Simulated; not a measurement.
# Au2Cl6Cs2, a composed functional: a self-consistent calculation at fixed positions

Program: an electronic-structure code (development build), plane waves with its own PAW datasets. The cell is disordered. It was generated, and needn't be a real material.

## Input

Lengths are in Å, energies in eV and positions fractional. Keys for the starting density, mixing and convergence are left out.

```yaml
crystal:
  lattice:
    - [6.721493, 0.75224, 0.043812]
    - [-0.609962, 7.052654, -1.788762]
    - [-0.971957, 0.096904, 6.546808]
  atoms:
    - { symbol: Au, position: [0.870765, 0.022621, 0.089114] }
    - { symbol: Cl, position: [0.172901, 0.553132, 0.183823] }
    - { symbol: Cl, position: [0.175921, 0.551166, 0.593266] }
    - { symbol: Cs, position: [0.395979, 0.152228, 0.322588] }
    - { symbol: Cs, position: [0.684993, 0.465413, 0.935465] }
    - { symbol: Cl, position: [0.510137, 0.89914, 0.843669] }
    - { symbol: Cl, position: [0.065657, 0.198959, 0.694002] }
    - { symbol: Cl, position: [0.885451, 0.884747, 0.651161] }
    - { symbol: Cl, position: [0.170315, 0.783077, 0.940799] }
    - { symbol: Au, position: [0.520509, 0.684641, 0.445309] }
kpoints:
  mp_grid: { grid: [3, 3, 3], shift: [0.5, 0.5, 0.5] }
magnetization:
  spin_polarized: false
scf:
  occupations: { method: fermi_dirac }
  lower_state_search: "off"
hamiltonian:
  pseudopotentials: { kind: paw }
  xc: { exchange: r2scan, correlation: pbe }
basis:
  ecutwfc: 500
```

## Result

- Free energy: -44198.0594 eV per cell, -4419.8059 eV per atom (its zero depends on the PAW datasets)
- Energy extrapolated to zero smearing: -44197.9551 eV per cell
- Valence electrons: 98
- k-points at the start of the run: 14
- Spin: not polarised

Electrons near each atom are the smooth valence density's integral over a sphere (radii in Å: Au 1.40, Cl 1.28, Cs 1.40). The spheres may overlap, only waves up to 11 Å⁻¹ are summed, and the values aren't ionic charges.

| Atom | Electrons |
|---|---|
| Au 1 | 17.57 |
| Cl 2 | 6.11 |
| Cl 3 | 6.11 |
| Cs 4 | 6.69 |
| Cs 5 | 6.68 |
| Cl 6 | 6.18 |
| Cl 7 | 6.11 |
| Cl 8 | 6.11 |
| Cl 9 | 6.13 |
| Au 10 | 17.56 |

Long-wave Fourier components of the smooth valence density, as the integral over the cell of the density times exp(-iG·r), in electrons:

| h k l | d, Å | Re | Im |
|---|---|---|---|
| 0 1 0 | 7.129 | 8.58 | 18.1 |
| 1 0 0 | 6.699 | -0.59 | 2.30 |
| 0 0 1 | 6.403 | 2.35 | -2.26 |
| 0 1 -1 | 5.372 | 17.7 | -8.50 |
| 1 0 -1 | 4.980 | 17.5 | 4.43 |
| 1 -1 0 | 4.899 | 11.4 | 26.7 |
| 1 1 0 | 4.864 | 13.5 | 1.11 |
| 1 1 -1 | 4.433 | 5.75 | 16.9 |
| 1 0 1 | 4.343 | 17.7 | 15.3 |
| 0 1 1 | 4.324 | 13.3 | -8.80 |
| 1 -1 1 | 3.985 | -2.81 | -10.5 |
| 1 -1 -1 | 3.804 | -11.1 | -4.47 |
| 0 2 0 | 3.565 | 7.27 | -13.3 |
| 1 1 1 | 3.483 | 16.8 | 8.67 |

This state isn't known to be the ground state.
